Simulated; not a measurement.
# K2Sn2Sb2, PBE: a self-consistent calculation at fixed positions

Program: an electronic-structure code (development build), plane waves with its own PAW datasets. The cell is strained, with displaced atoms. It was generated, and needn't be a real material.

## Input

Lengths are in Å, energies in eV and positions fractional. Keys for the starting density, mixing and convergence are left out.

```yaml
crystal:
  lattice:
    - [2.19483, 3.821124, -0.007527]
    - [-2.211407, 3.830694, 0.012062]
    - [-0.059177, 0.007909, 13.267976]
  atoms:
    - { symbol: K, position: [0.335516, 0.327527, 0.699387] }
    - { symbol: K, position: [0.666294, 0.662203, 0.202166] }
    - { symbol: Sn, position: [0.991714, 0.017756, 0.996913] }
    - { symbol: Sn, position: [0.996132, 0.004305, 0.502106] }
    - { symbol: Sb, position: [0.33429, 0.327699, 0.39413] }
    - { symbol: Sb, position: [0.656901, 0.676375, 0.893454] }
kpoints:
  mp_grid: { grid: [5, 5, 2], shift: [0.0, 0.5, 0.0] }
magnetization:
  spin_polarized: false
scf:
  occupations: { method: fermi_dirac }
  lower_state_search: "off"
hamiltonian:
  pseudopotentials: { kind: paw }
  xc: pbe
basis:
  ecutwfc: 420
```

## Result

- Free energy: -28095.0495 eV per cell, -4682.5082 eV per atom (its zero depends on the PAW datasets)
- Energy extrapolated to zero smearing: -28095.0457 eV per cell
- Valence electrons: 76
- k-points at the start of the run: 26
- Spin: not polarised

Electrons near each atom are the smooth valence density's integral over a sphere (radii in Å: K 1.40, Sn 1.40, Sb 1.40). The spheres may overlap, only waves up to 11 Å⁻¹ are summed, and the values aren't ionic charges.

| Atom | Electrons |
|---|---|
| K 1 | 7.83 |
| K 2 | 7.82 |
| Sn 3 | 12.22 |
| Sn 4 | 12.20 |
| Sb 5 | 13.12 |
| Sb 6 | 13.14 |

Long-wave Fourier components of the smooth valence density, as its integral over the cell times exp(-iG·r), in electrons:

| h k l | d, Å | Re | Im |
|---|---|---|---|
| 0 0 1 | 13.268 | -0.18 | 0.45 |
| 0 0 2 | 6.634 | 18.2 | 17.0 |
| 0 0 3 | 4.423 | 0.07 | 1.22 |
| 1 1 0 | 3.826 | 2.70 | -0.92 |
| 0 1 0 | 3.825 | 3.83 | -1.40 |
| 1 0 0 | 3.811 | 2.22 | 0.46 |
| 0 1 1 | 3.684 | -1.58 | 17.6 |
| 1 1 1 | 3.677 | 1.65 | -17.4 |
| 1 1 -1 | 3.675 | -0.97 | -17.8 |
| 1 0 -1 | 3.670 | 0.93 | 17.2 |
| 0 1 -1 | 3.668 | 1.77 | 16.0 |
| 1 0 1 | 3.656 | -1.55 | 17.1 |
| 0 1 2 | 3.326 | 19.7 | -6.67 |
| 0 0 4 | 3.317 | 4.00 | 19.0 |

This state isn't known to be the ground state.
